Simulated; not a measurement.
# Sn4Co4Er4, a composed functional: a self-consistent calculation at fixed positions

Program: an electronic-structure code (development build), plane waves with its own PAW datasets. The cell matches entry 1527132 of the Crystallography Open Database, at 0.997 times its volume per atom.

## Input

Lengths are in Å, energies in eV and positions fractional. Keys for the starting density, mixing and convergence are left out.

```yaml
crystal:
  lattice:
    - [7.094547, 0.0, 0.0]
    - [0.0, 4.491282, 0.0]
    - [0.0, 0.0, 7.438186]
  atoms:
    - { symbol: Sn, position: [0.756, 0.25, 0.623] }
    - { symbol: Sn, position: [0.744, 0.75, 0.123] }
    - { symbol: Sn, position: [0.256, 0.25, 0.877] }
    - { symbol: Sn, position: [0.244, 0.75, 0.377] }
    - { symbol: Co, position: [0.142, 0.25, 0.561] }
    - { symbol: Co, position: [0.358, 0.75, 0.061] }
    - { symbol: Co, position: [0.642, 0.25, 0.939] }
    - { symbol: Co, position: [0.858, 0.75, 0.439] }
    - { symbol: Er, position: [0.021, 0.25, 0.18] }
    - { symbol: Er, position: [0.479, 0.75, 0.68] }
    - { symbol: Er, position: [0.521, 0.25, 0.32] }
    - { symbol: Er, position: [0.979, 0.75, 0.82] }
kpoints:
  mp_grid: { grid: [3, 4, 3], shift: [0.5, 0.0, 0.0] }
magnetization:
  spin_polarized: false
scf:
  occupations: { method: fermi_dirac }
  lower_state_search: standard
hamiltonian:
  pseudopotentials: { kind: paw }
  xc: { exchange: r2scan, correlation: pbe }
basis:
  ecutwfc: 500
```

## Result

- Free energy: -93056.3133 eV per cell, -7754.6928 eV per atom (its zero depends on the PAW datasets)
- Valence electrons: 212
- Spin: not polarised

Electrons near each atom are the smooth valence density's integral over a sphere (radii in Å: Sn 1.40, Co 1.39, Er 1.40). The spheres may overlap, only waves up to 11 Å⁻¹ are summed, and the values aren't ionic charges.

| Atom | Electrons |
|---|---|
| Sn 1 | 12.57 |
| Sn 2 | 12.57 |
| Sn 3 | 12.57 |
| Sn 4 | 12.57 |
| Co 5 | 16.55 |
| Co 6 | 16.55 |
| Co 7 | 16.55 |
| Co 8 | 16.55 |
| Er 9 | 20.06 |
| Er 10 | 20.06 |
| Er 11 | 20.06 |
| Er 12 | 20.06 |

Long-wave Fourier components of the smooth valence density, as its integral over the cell times exp(-iG·r), in electrons:

| h k l | d, Å | Re | Im |
|---|---|---|---|
| 1 0 1 | 5.134 | -5.32 | 0.00 |
| 1 0 -1 | 5.134 | -5.32 | 0.00 |
| 0 1 1 | 3.845 | -11.6 | 0.00 |
| 0 1 -1 | 3.845 | 11.6 | 0.00 |
| 0 0 2 | 3.719 | -0.65 | 0.00 |
| 2 0 0 | 3.547 | 12.8 | 0.00 |
| 1 1 1 | 3.380 | 9.42 | 0.00 |
| 1 1 -1 | 3.380 | 9.42 | 0.00 |
| 1 -1 1 | 3.380 | -9.42 | 0.00 |
| 1 -1 -1 | 3.380 | -9.42 | 0.00 |
| 1 0 2 | 3.294 | 0.45 | 0.00 |
| 1 0 -2 | 3.294 | -0.45 | 0.00 |
| 2 0 1 | 3.202 | 3.04 | 0.00 |
| 2 0 -1 | 3.202 | -3.04 | 0.00 |

This state isn't known to be the ground state.
